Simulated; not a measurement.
# GaO2Cu, a composed functional: a self-consistent calculation at fixed positions

Program: an electronic-structure code (development build), plane waves with its own PAW datasets. The cell matches entry 1537363 of the Crystallography Open Database, at 1.006 times its volume per atom.

## Input

Lengths are in Å, energies in eV and positions fractional. Keys for the starting density, mixing and convergence are left out.

```yaml
crystal:
  lattice:
    - [5.9777425, 0.0, 0.0]
    - [5.20789022, 2.93449443, 0.0]
    - [5.20789022, 1.36626385, 2.59703153]
  atoms:
    - { symbol: Ga, position: [0.5, 0.5, 0.5] }
    - { symbol: O, position: [0.11, 0.11, 0.11] }
    - { symbol: O, position: [0.89, 0.89, 0.89] }
    - { symbol: Cu, position: [0.0, 0.0, 0.0], spin: 1.0 }
kpoints:
  mp_grid: { grid: [4, 4, 4], shift: [0, 0, 0] }
magnetization:
  spin_polarized: true
scf:
  occupations: { method: methfessel_paxton, width: 0.0177 }
hamiltonian:
  pseudopotentials: { kind: paw }
  xc:
    exchange: pbe
    correlation: pbe
    exx: { coeff: 0.114, omega: 0.292 }
basis:
  ecutwfc: 420
```

## Result

The hybrid ran on the mesh above. Its free energy and density were then corrected to a 7×7×7 mesh, by adding the change that a PBE run showed between the two meshes.

- Free energy: -11542.9187 eV per cell, -2885.7297 eV per atom (its zero depends on the PAW datasets)
- Valence electrons: 44
- k-points at the start of the run: 13
- Spin: collinear, with every site's spin moment under 0.01 μB

Electrons near each atom are the smooth valence density's integral over a sphere (radii in Å: Ga 1.40, O 0.95, Cu 1.40). The spheres may overlap, only waves up to 11 Å⁻¹ are summed, and the values aren't ionic charges.

| Atom | Electrons |
|---|---|
| Ga 1 | 12.78 |
| O 2 | 5.77 |
| O 3 | 5.77 |
| Cu 4 | 18.77 |

Long-wave Fourier components of the smooth valence density, as its integral over the cell times exp(-iG·r), in electrons:

| h k l | d, Å | Re | Im |
|---|---|---|---|
| 1 1 1 | 5.715 | 0.69 | 0.00 |
| 2 2 2 | 2.858 | 18.4 | 0.00 |
| 0 0 1 | 2.597 | 11.5 | 0.00 |
| 0 1 0 | 2.597 | 11.5 | 0.00 |
| 1 0 0 | 2.597 | 11.5 | 0.00 |
| 1 1 0 | 2.512 | 22.9 | 0.00 |
| 0 1 1 | 2.512 | 22.9 | 0.00 |
| 1 0 1 | 2.512 | 22.9 | 0.00 |
| 1 1 2 | 2.240 | 13.5 | 0.00 |
| 1 2 1 | 2.240 | 13.5 | 0.00 |
| 2 1 1 | 2.240 | 13.5 | 0.00 |
| 1 2 2 | 2.086 | -1.51 | 0.00 |
| 2 2 1 | 2.086 | -1.51 | 0.00 |
| 2 1 2 | 2.086 | -1.51 | 0.00 |

This state isn't known to be the ground state.
